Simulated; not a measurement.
# C4N8Hg4, PBE: a self-consistent calculation at fixed positions

Program: an electronic-structure code (development build), plane waves with its own PAW datasets. The cell is strained, with displaced atoms. It was generated, and needn't be a real material.

## Input

Lengths are in Å, energies in eV and positions fractional. Keys for the starting density, mixing and convergence are left out.

```yaml
crystal:
  lattice:
    - [6.867257, 0.10626, 0.113002]
    - [0.108239, 7.192768, 0.107945]
    - [-2.108777, 0.044977, 5.112422]
  atoms:
    - { symbol: C, position: [0.230836, 0.117248, 0.431511] }
    - { symbol: C, position: [0.266679, 0.61931, 0.566088] }
    - { symbol: C, position: [0.771009, 0.87867, 0.564396] }
    - { symbol: C, position: [0.733145, 0.379167, 0.43587] }
    - { symbol: "N", position: [0.214372, 0.127619, 0.177368] }
    - { symbol: "N", position: [0.281955, 0.62779, 0.81401] }
    - { symbol: "N", position: [0.783321, 0.87144, 0.817474] }
    - { symbol: "N", position: [0.71995, 0.37359, 0.185832] }
    - { symbol: "N", position: [0.29742, 0.115839, 0.653004] }
    - { symbol: "N", position: [0.199211, 0.623134, 0.348044] }
    - { symbol: "N", position: [0.700769, 0.875921, 0.349947] }
    - { symbol: "N", position: [0.797578, 0.37781, 0.65015] }
    - { symbol: Hg, position: [0.757712, 0.135193, 0.995474] }
    - { symbol: Hg, position: [0.742945, 0.631431, 0.005785] }
    - { symbol: Hg, position: [0.241854, 0.867093, 0.007419] }
    - { symbol: Hg, position: [0.255895, 0.366737, 0.991741] }
kpoints:
  mp_grid: { grid: [3, 3, 4], shift: [0.0, 0.0, 0.5] }
magnetization:
  spin_polarized: false
scf:
  occupations: { method: fermi_dirac }
  lower_state_search: "off"
hamiltonian:
  pseudopotentials: { kind: paw }
  xc: pbe
basis:
  ecutwfc: 420
```

## Result

- Free energy: -59318.9443 eV per cell, -3707.4340 eV per atom (its zero depends on the PAW datasets)
- Energy extrapolated to zero smearing: -59318.9442 eV per cell
- Valence electrons: 136
- k-points at the start of the run: 18
- Spin: not polarised

Electrons near each atom are the smooth valence density's integral over a sphere (radii in Å: C 1.06, N 1.02, Hg 1.40). The spheres may overlap, only waves up to 11 Å⁻¹ are summed, and the values aren't ionic charges.

| Atom | Electrons |
|---|---|
| C 1 | 5.15 |
| C 2 | 5.31 |
| C 3 | 5.29 |
| C 4 | 5.35 |
| N 5 | 5.13 |
| N 6 | 5.17 |
| N 7 | 5.11 |
| N 8 | 5.16 |
| N 9 | 5.39 |
| N 10 | 5.44 |
| N 11 | 5.48 |
| N 12 | 5.49 |
| Hg 13 | 18.56 |
| Hg 14 | 18.59 |
| Hg 15 | 18.56 |
| Hg 16 | 18.59 |

Long-wave Fourier components of the smooth valence density, as the integral over the cell of the density times exp(-iG·r), in electrons:

| h k l | d, Å | Re | Im |
|---|---|---|---|
| 0 1 0 | 7.188 | -0.20 | -0.01 |
| 1 0 0 | 6.388 | 0.71 | 0.04 |
| 0 0 1 | 5.145 | 52.1 | 0.00 |
| 1 0 -1 | 5.001 | -0.08 | -0.07 |
| 1 1 0 | 4.871 | 1.98 | -0.70 |
| 1 -1 0 | 4.684 | 1.25 | -0.45 |
| 0 1 1 | 4.243 | -2.79 | -0.73 |
| 0 1 -1 | 4.126 | 2.55 | -0.26 |
| 1 1 -1 | 4.109 | 9.82 | -0.08 |
| 1 -1 -1 | 4.101 | 9.83 | -0.52 |
| 0 2 0 | 3.594 | -4.88 | 0.08 |
| 1 0 1 | 3.438 | 0.57 | -0.35 |
| 2 0 -1 | 3.312 | -30.1 | -0.13 |
| 2 0 0 | 3.194 | -85.6 | -0.42 |

This state isn't known to be the ground state.
